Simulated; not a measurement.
# Cd4Ni4Ge4, r2SCAN: a self-consistent calculation at fixed positions

Program: an electronic-structure code (development build), plane waves with its own PAW datasets. The cell is a known structure type with other elements put in, then strained and with its atoms displaced. It was generated, and needn't be a real material.

## Input

Lengths are in Å, energies in eV and positions fractional. Keys for the starting density, mixing and convergence are left out.

```yaml
crystal:
  lattice:
    - [6.625722, 0.00597, -0.021146]
    - [0.003755, 4.395745, 0.095092]
    - [-0.022676, 0.162144, 7.506318]
  atoms:
    - { symbol: Cd, position: [0.980971, 0.227038, 0.694554] }
    - { symbol: Cd, position: [0.479261, 0.77591, 0.167509] }
    - { symbol: Cd, position: [0.502266, 0.214934, 0.802397] }
    - { symbol: Cd, position: [0.967829, 0.721096, 0.300775] }
    - { symbol: Ni, position: [0.359387, 0.259706, 0.429458] }
    - { symbol: Ni, position: [0.108483, 0.782377, 0.929704] }
    - { symbol: Ni, position: [0.865693, 0.269234, 0.052533] }
    - { symbol: Ni, position: [0.641356, 0.750661, 0.542915] }
    - { symbol: Ge, position: [0.234138, 0.283384, 0.150726] }
    - { symbol: Ge, position: [0.359896, 0.761109, 0.596078] }
    - { symbol: Ge, position: [0.674089, 0.28704, 0.338917] }
    - { symbol: Ge, position: [0.803155, 0.754006, 0.892592] }
kpoints:
  mp_grid: { grid: [3, 4, 3], shift: [0.5, 0.5, 0.5] }
magnetization:
  spin_polarized: false
scf:
  occupations: { method: fermi_dirac, width: 0.018 }
  lower_state_search: "off"
hamiltonian:
  pseudopotentials: { kind: paw }
  xc: r2scan
basis:
  ecutwfc: 500
```

## Result

- Free energy: -73661.7553 eV per cell, -6138.4796 eV per atom (its zero depends on the PAW datasets)
- Energy extrapolated to zero smearing: -73661.7499 eV per cell
- Valence electrons: 208
- k-points at the start of the run: 18
- Spin: not polarised

Electrons near each atom are the smooth valence density's integral over a sphere (radii in Å: Cd 1.40, Ni 1.38, Ge 1.40). The spheres may overlap, only waves up to 11 Å⁻¹ are summed, and the values aren't ionic charges.

| Atom | Electrons |
|---|---|
| Cd 1 | 18.64 |
| Cd 2 | 18.73 |
| Cd 3 | 18.64 |
| Cd 4 | 18.66 |
| Ni 5 | 17.87 |
| Ni 6 | 17.66 |
| Ni 7 | 17.56 |
| Ni 8 | 17.98 |
| Ge 9 | 13.00 |
| Ge 10 | 13.52 |
| Ge 11 | 13.08 |
| Ge 12 | 13.27 |

Long-wave Fourier components of the smooth valence density, as its integral over the cell times exp(-iG·r), in electrons:

| h k l | d, Å | Re | Im |
|---|---|---|---|
| 0 0 1 | 7.501 | 2.91 | -5.81 |
| 1 0 0 | 6.626 | -5.87 | 6.60 |
| 1 0 -1 | 4.981 | 32.4 | -1.50 |
| 1 0 1 | 4.950 | 24.9 | 6.45 |
| 0 1 0 | 4.393 | 2.03 | 0.44 |
| 0 1 1 | 3.864 | 7.72 | 13.0 |
| 0 0 2 | 3.751 | -2.17 | 1.74 |
| 0 1 -1 | 3.721 | 0.14 | -12.2 |
| 1 1 0 | 3.664 | -8.96 | -1.70 |
| 1 -1 0 | 3.658 | 0.87 | -5.00 |
| 1 -1 -1 | 3.340 | -12.8 | -4.58 |
| 1 1 1 | 3.336 | 17.5 | 11.4 |
| 2 0 0 | 3.313 | 25.1 | 18.5 |
| 1 0 -2 | 3.273 | 6.62 | -6.18 |

This state isn't known to be the ground state.
